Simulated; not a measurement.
# Bi2Mn2, HSE06: a self-consistent calculation at fixed positions

Program: an electronic-structure code (development build), plane waves with its own PAW datasets. The cell is a known structure type with other elements put in, at an estimated volume. It was generated, and needn't be a real material.

## Input

Lengths are in Å, energies in eV and positions fractional. Keys for the starting density, mixing and convergence are left out.

```yaml
crystal:
  lattice:
    - [4.36469568, 0.0, 0.0]
    - [-2.18234834, 3.77993976, 0.0]
    - [0.0, 0.0, 5.57626959]
  atoms:
    - { symbol: Bi, position: [0.0, 0.0, 0.0] }
    - { symbol: Bi, position: [0.0, 0.0, 0.5] }
    - { symbol: Mn, position: [0.3333, 0.6667, 0.25] }
    - { symbol: Mn, position: [0.6666, 0.3333, 0.75] }
kpoints:
  mp_grid: { grid: [3, 3, 2], shift: [0, 0, 0] }
magnetization:
  spin_polarized: false
scf:
  occupations: { method: fermi_dirac }
hamiltonian:
  pseudopotentials: { kind: paw }
  xc: hse06
basis:
  ecutwfc: 420
```

## Result

The hybrid ran on the mesh above. Its free energy and density were then corrected to a 5×5×3 mesh, by adding the change that a PBE run showed between the two meshes.

- Free energy: -32587.0648 eV per cell, -8146.7662 eV per atom (its zero depends on the PAW datasets)
- Valence electrons: 60
- k-points at the start of the run: 8
- Spin: not polarised

Electrons near each atom are the smooth valence density's integral over a sphere (radii in Å: Bi 1.40, Mn 1.40). The spheres may overlap, only waves up to 11 Å⁻¹ are summed, and the values aren't ionic charges.

| Atom | Electrons |
|---|---|
| Bi 1 | 13.04 |
| Bi 2 | 13.04 |
| Mn 3 | 14.14 |
| Mn 4 | 14.14 |

Long-wave Fourier components of the smooth valence density, as its integral over the cell times exp(-iG·r), in electrons:

| h k l | d, Å | Re | Im |
|---|---|---|---|
| 0 1 0 | 3.780 | 7.71 | 0.00 |
| 1 0 0 | 3.780 | 7.70 | 0.00 |
| 1 -1 0 | 3.780 | 7.70 | 0.00 |
| 0 1 1 | 3.129 | 18.4 | 0.00 |
| 0 1 -1 | 3.129 | -18.4 | 0.00 |
| 1 0 1 | 3.129 | -18.4 | -0.01 |
| 1 0 -1 | 3.129 | 18.4 | 0.01 |
| 1 -1 1 | 3.129 | 18.4 | 0.01 |
| 1 -1 -1 | 3.129 | -18.4 | -0.01 |
| 0 0 2 | 2.788 | -5.47 | 0.00 |
| 0 1 2 | 2.244 | 19.2 | 0.00 |
| 0 1 -2 | 2.244 | 19.2 | 0.00 |
| 1 0 2 | 2.244 | 19.2 | 0.00 |
| 1 0 -2 | 2.244 | 19.2 | 0.00 |

This state isn't known to be the ground state.
